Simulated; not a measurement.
# F4Cl3Sn4, r2SCAN: a self-consistent calculation at fixed positions

Program: an electronic-structure code (development build), plane waves with its own PAW datasets. The cell is a crystal's, with a point defect. It was generated, and needn't be a real material.

## Input

Lengths are in Å, energies in eV and positions fractional. Keys for the starting density, mixing and convergence are left out.

```yaml
crystal:
  lattice:
    - [6.305923, -0.030146, -0.095405]
    - [-0.02148, 4.398715, 0.024831]
    - [-0.157856, 0.05766, 10.263289]
  atoms:
    - { symbol: F, position: [0.394559, 0.264678, 0.537391] }
    - { symbol: F, position: [0.111214, 0.714159, 0.015572] }
    - { symbol: F, position: [0.929921, 0.269646, 0.988103] }
    - { symbol: F, position: [0.619548, 0.753268, 0.478118] }
    - { symbol: Cl, position: [0.367473, 0.227804, 0.888817] }
    - { symbol: Cl, position: [0.913139, 0.229708, 0.637464] }
    - { symbol: Cl, position: [0.615459, 0.743335, 0.140156] }
    - { symbol: Sn, position: [0.191167, 0.225139, 0.082604] }
    - { symbol: Sn, position: [0.281481, 0.752134, 0.595395] }
    - { symbol: Sn, position: [0.701533, 0.209381, 0.396798] }
    - { symbol: Sn, position: [0.792195, 0.753446, 0.933909] }
kpoints:
  mp_grid: { grid: [3, 4, 2], shift: [0.5, 0.5, 0.0] }
magnetization:
  spin_polarized: false
scf:
  occupations: { method: fermi_dirac }
  lower_state_search: "off"
hamiltonian:
  pseudopotentials: { kind: paw }
  xc: r2scan
basis:
  ecutwfc: 500
```

## Result

- Free energy: -30649.2247 eV per cell, -2786.2932 eV per atom (its zero depends on the PAW datasets)
- Energy extrapolated to zero smearing: -30649.1624 eV per cell
- Valence electrons: 105
- k-points at the start of the run: 12
- Spin: not polarised

Electrons near each atom are the smooth valence density's integral over a sphere (radii in Å: F 0.96, Cl 1.28, Sn 1.40). The spheres may overlap, only waves up to 11 Å⁻¹ are summed, and the values aren't ionic charges.

| Atom | Electrons |
|---|---|
| F 1 | 6.69 |
| F 2 | 6.76 |
| F 3 | 6.83 |
| F 4 | 6.70 |
| Cl 5 | 6.29 |
| Cl 6 | 6.16 |
| Cl 7 | 6.25 |
| Sn 8 | 12.41 |
| Sn 9 | 11.86 |
| Sn 10 | 11.85 |
| Sn 11 | 12.03 |

Long-wave Fourier components of the smooth valence density, as its integral over the cell times exp(-iG·r), in electrons:

| h k l | d, Å | Re | Im |
|---|---|---|---|
| 0 0 1 | 10.259 | 7.17 | 3.02 |
| 1 0 0 | 6.303 | -0.93 | 1.63 |
| 1 0 -1 | 5.445 | 15.1 | -7.20 |
| 1 0 1 | 5.299 | 29.6 | 0.56 |
| 0 0 2 | 5.130 | 43.7 | -8.10 |
| 0 1 0 | 4.398 | 3.11 | -4.67 |
| 0 1 1 | 4.059 | -8.86 | 1.14 |
| 1 0 -2 | 4.039 | 30.8 | 3.51 |
| 0 1 -1 | 4.026 | 4.39 | 3.38 |
| 1 0 2 | 3.921 | -24.7 | -6.44 |
| 1 -1 0 | 3.623 | 4.03 | 6.27 |
| 1 1 0 | 3.591 | -6.51 | -3.06 |
| 1 -1 -1 | 3.445 | 16.5 | -1.43 |
| 0 0 3 | 3.420 | 7.33 | 4.82 |

This state isn't known to be the ground state.
